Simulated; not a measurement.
# Ba3Se2O8, r2SCAN: a self-consistent calculation at fixed positions

Program: an electronic-structure code (development build), plane waves with its own PAW datasets. The cell is a known structure type with other elements put in, at an estimated volume. It was generated, and needn't be a real material.

## Input

Lengths are in Å, energies in eV and positions fractional. Keys for the starting density, mixing and convergence are left out.

```yaml
crystal:
  lattice:
    - [2.947368, 5.104989, 0.0]
    - [-2.947368, 5.104989, 0.0]
    - [0.0, -3.403322, 7.210329]
  atoms:
    - { symbol: Ba, position: [0.0, 0.0, 0.0] }
    - { symbol: Ba, position: [0.20584, 0.20584, 0.61752] }
    - { symbol: Ba, position: [0.79416, 0.79416, 0.38248] }
    - { symbol: Se, position: [0.4069, 0.40691, 0.22071] }
    - { symbol: Se, position: [0.5931, 0.59309, 0.77929] }
    - { symbol: O, position: [0.2747, 0.7536, 0.303] }
    - { symbol: O, position: [0.2747, 0.2747, 0.303] }
    - { symbol: O, position: [0.7536, 0.2747, 0.303] }
    - { symbol: O, position: [0.7253, 0.2464, 0.697] }
    - { symbol: O, position: [0.2464, 0.7253, 0.697] }
    - { symbol: O, position: [0.7253, 0.7253, 0.697] }
    - { symbol: O, position: [0.32693, 0.32694, 0.9808] }
    - { symbol: O, position: [0.67307, 0.67306, 0.0192] }
kpoints:
  mp_grid: { grid: [4, 4, 3], shift: [0.5, 0.5, 0.0] }
magnetization:
  spin_polarized: false
scf:
  occupations: { method: fermi_dirac, width: 0.1274 }
  lower_state_search: "off"
hamiltonian:
  pseudopotentials: { kind: paw }
  xc: r2scan
basis:
  ecutwfc: 500
```

## Result

- Free energy: -33401.1527 eV per cell, -2569.3194 eV per atom (its zero depends on the PAW datasets)
- Energy extrapolated to zero smearing: -33401.0271 eV per cell
- Valence electrons: 110
- k-points at the start of the run: 16
- Spin: not polarised

Electrons near each atom are the smooth valence density's integral over a sphere (radii in Å: Ba 1.40, Se 1.40, O 0.95). The spheres may overlap, only waves up to 11 Å⁻¹ are summed, and the values aren't ionic charges.

| Atom | Electrons |
|---|---|
| Ba 1 | 7.34 |
| Ba 2 | 7.33 |
| Ba 3 | 7.33 |
| Se 4 | 17.19 |
| Se 5 | 17.19 |
| O 6 | 5.74 |
| O 7 | 5.74 |
| O 8 | 5.74 |
| O 9 | 5.74 |
| O 10 | 5.74 |
| O 11 | 5.74 |
| O 12 | 5.73 |
| O 13 | 5.73 |

Long-wave Fourier components of the smooth valence density, as its integral over the cell times exp(-iG·r), in electrons:

| h k l | d, Å | Re | Im |
|---|---|---|---|
| 0 0 1 | 7.210 | 1.67 | 0.00 |
| 1 0 0 | 4.968 | -20.5 | 0.00 |
| 0 1 0 | 4.968 | -20.5 | 0.00 |
| 1 1 -1 | 4.968 | -20.5 | 0.00 |
| 1 0 -1 | 4.617 | 10.8 | 0.00 |
| 1 1 0 | 4.617 | 10.8 | 0.00 |
| 0 1 -1 | 4.617 | 10.8 | 0.00 |
| 1 0 1 | 3.712 | -19.5 | 0.00 |
| 1 1 -2 | 3.712 | -19.5 | 0.00 |
| 0 1 1 | 3.712 | -19.5 | 0.00 |
| 0 0 2 | 3.605 | -30.2 | 0.00 |
| 1 0 -2 | 3.300 | 23.6 | 0.00 |
| 1 1 1 | 3.300 | 23.6 | 0.00 |
| 0 1 -2 | 3.300 | 23.6 | 0.00 |

This state isn't known to be the ground state.
